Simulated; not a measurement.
# Ti2Si4O10, a composed functional: a self-consistent calculation at fixed positions

Program: an electronic-structure code (development build), plane waves with its own PAW datasets. The cell is a known structure type with other elements put in, at an estimated volume. It was generated, and needn't be a real material.

## Input

Lengths are in Å, energies in eV and positions fractional. Keys for the starting density, mixing and convergence are left out.

```yaml
crystal:
  lattice:
    - [3.15023984, 4.0601881, 0.0]
    - [3.15023984, -4.0601881, 0.0]
    - [2.71207204, 0.0, -5.96240131]
  atoms:
    - { symbol: Ti, position: [0.3205, 0.6795, 0.75] }
    - { symbol: Ti, position: [0.6795, 0.3205, 0.25] }
    - { symbol: Si, position: [0.0, 0.0, 0.0] }
    - { symbol: Si, position: [0.0, 0.0, 0.5] }
    - { symbol: Si, position: [0.3234, 0.6766, 0.25] }
    - { symbol: Si, position: [0.6766, 0.3234, 0.75] }
    - { symbol: O, position: [0.0649, 0.9351, 0.75] }
    - { symbol: O, position: [0.9351, 0.0649, 0.25] }
    - { symbol: O, position: [0.3539, 0.2503, 0.9087] }
    - { symbol: O, position: [0.7497, 0.6461, 0.5913] }
    - { symbol: O, position: [0.6461, 0.7497, 0.0913] }
    - { symbol: O, position: [0.2503, 0.3539, 0.4087] }
    - { symbol: O, position: [0.2995, 0.8843, 0.3982] }
    - { symbol: O, position: [0.1157, 0.7005, 0.1018] }
    - { symbol: O, position: [0.7005, 0.1157, 0.6018] }
    - { symbol: O, position: [0.8843, 0.2995, 0.8982] }
kpoints:
  mp_grid: { grid: [4, 4, 3], shift: [0.0, 0.0, 0.0] }
magnetization:
  spin_polarized: false
scf:
  occupations: { method: cold, width: 0.0234 }
  lower_state_search: "off"
hamiltonian:
  pseudopotentials: { kind: paw }
  xc: { exchange: { rpbe: 0.71, rpw86: 0.29 }, correlation: lyp }
basis:
  ecutwfc: 420
```

## Result

- Free energy: -13311.8491 eV per cell, -831.9906 eV per atom (its zero depends on the PAW datasets)
- Energy extrapolated to zero smearing: -13311.8478 eV per cell
- Valence electrons: 100
- k-points at the start of the run: 17
- Spin: not polarised

Electrons near each atom are the smooth valence density's integral over a sphere (radii in Å: Ti 1.40, Si 1.40, O 0.95). The spheres may overlap, only waves up to 11 Å⁻¹ are summed, and the values aren't ionic charges.

| Atom | Electrons |
|---|---|
| Ti 1 | 10.96 |
| Ti 2 | 10.96 |
| Si 3 | 6.43 |
| Si 4 | 6.43 |
| Si 5 | 7.52 |
| Si 6 | 7.52 |
| O 7 | 6.00 |
| O 8 | 6.00 |
| O 9 | 5.98 |
| O 10 | 5.98 |
| O 11 | 5.98 |
| O 12 | 5.98 |
| O 13 | 5.97 |
| O 14 | 5.97 |
| O 15 | 5.97 |
| O 16 | 5.97 |

Long-wave Fourier components of the smooth valence density, as its integral over the cell times exp(-iG·r), in electrons:

| h k l | d, Å | Re | Im |
|---|---|---|---|
| 0 1 0 | 4.684 | 2.33 | 0.00 |
| 1 0 0 | 4.684 | 2.33 | 0.00 |
| 0 1 1 | 4.495 | -9.50 | 0.00 |
| 1 0 1 | 4.495 | 9.50 | 0.00 |
| 1 -1 0 | 4.060 | -4.02 | 0.00 |
| 1 -1 1 | 3.356 | -2.83 | 0.00 |
| 1 -1 -1 | 3.356 | 2.83 | 0.00 |
| 0 1 -1 | 3.196 | 2.60 | 0.00 |
| 1 0 -1 | 3.196 | -2.60 | 0.00 |
| 1 0 2 | 3.020 | 16.7 | 0.00 |
| 0 1 2 | 3.020 | 16.7 | 0.00 |
| 0 0 2 | 2.981 | -11.4 | 0.00 |
| 1 1 0 | 2.868 | 19.3 | 0.00 |
| 1 1 2 | 2.699 | -20.1 | 0.00 |

This state isn't known to be the ground state.
